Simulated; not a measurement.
# Cl8Tl2RhHg2, r2SCAN: a self-consistent calculation at fixed positions

Program: an electronic-structure code (development build), plane waves with its own PAW datasets. The cell is a known structure type with other elements put in, at an estimated volume. It was generated, and needn't be a real material.

## Input

Lengths are in Å, energies in eV and positions fractional. Keys for the starting density, mixing and convergence are left out.

```yaml
crystal:
  lattice:
    - [5.689404, 3.370163, 0.0]
    - [5.689404, -3.370163, 0.0]
    - [3.232301, 0.0, -9.219679]
  atoms:
    - { symbol: Cl, position: [0.9177, 0.9177, 0.695] }
    - { symbol: Cl, position: [0.0823, 0.0823, 0.305] }
    - { symbol: Tl, position: [0.3982, 0.3982, 0.8356] }
    - { symbol: Tl, position: [0.6018, 0.6018, 0.1644] }
    - { symbol: Rh, position: [0.0, 0.0, 0.0] }
    - { symbol: Cl, position: [0.3494, 0.3494, 0.494] }
    - { symbol: Cl, position: [0.6506, 0.6506, 0.506] }
    - { symbol: Hg, position: [0.134, 0.134, 0.5993] }
    - { symbol: Hg, position: [0.866, 0.866, 0.4007] }
    - { symbol: Cl, position: [0.8965, 0.3759, 0.8711] }
    - { symbol: Cl, position: [0.6241, 0.1035, 0.1289] }
    - { symbol: Cl, position: [0.1035, 0.6241, 0.1289] }
    - { symbol: Cl, position: [0.3759, 0.8965, 0.8711] }
kpoints:
  mp_grid: { grid: [3, 3, 2], shift: [0.0, 0.0, 0.0] }
magnetization:
  spin_polarized: false
scf:
  occupations: { method: gaussian, width: 0.0482 }
  lower_state_search: "off"
hamiltonian:
  pseudopotentials: { kind: paw }
  xc: r2scan
basis:
  ecutwfc: 500
```

## Result

- Free energy: -65667.1599 eV per cell, -5051.3200 eV per atom (its zero depends on the PAW datasets)
- Energy extrapolated to zero smearing: -65667.1465 eV per cell
- Valence electrons: 139
- k-points at the start of the run: 8
- Spin: not polarised

Electrons near each atom are the smooth valence density's integral over a sphere (radii in Å: Cl 1.28, Tl 1.40, Rh 1.40, Hg 1.40). The spheres may overlap, only waves up to 11 Å⁻¹ are summed, and the values aren't ionic charges.

| Atom | Electrons |
|---|---|
| Cl 1 | 6.21 |
| Cl 2 | 6.21 |
| Tl 3 | 11.10 |
| Tl 4 | 11.10 |
| Rh 5 | 16.27 |
| Cl 6 | 6.22 |
| Cl 7 | 6.22 |
| Hg 8 | 18.55 |
| Hg 9 | 18.55 |
| Cl 10 | 6.26 |
| Cl 11 | 6.26 |
| Cl 12 | 6.26 |
| Cl 13 | 6.26 |

Long-wave Fourier components of the smooth valence density, as its integral over the cell times exp(-iG·r), in electrons:

| h k l | d, Å | Re | Im |
|---|---|---|---|
| 0 0 1 | 9.220 | -1.65 | 0.00 |
| 0 1 0 | 5.709 | 24.9 | 0.00 |
| 1 0 0 | 5.709 | 24.9 | 0.00 |
| 1 1 1 | 5.497 | 30.4 | 0.00 |
| 1 1 0 | 5.369 | 15.5 | 0.00 |
| 0 1 1 | 5.288 | 12.1 | 0.00 |
| 1 0 1 | 5.288 | 12.1 | 0.00 |
| 0 0 2 | 4.610 | 16.0 | 0.00 |
| 0 1 -1 | 4.511 | -26.9 | 0.00 |
| 1 0 -1 | 4.511 | -26.9 | 0.00 |
| 1 1 2 | 4.263 | -17.3 | 0.00 |
| 1 1 -1 | 4.088 | 8.53 | 0.00 |
| 0 1 2 | 3.941 | 6.48 | 0.00 |
| 1 0 2 | 3.941 | 6.48 | 0.00 |

This state isn't known to be the ground state.
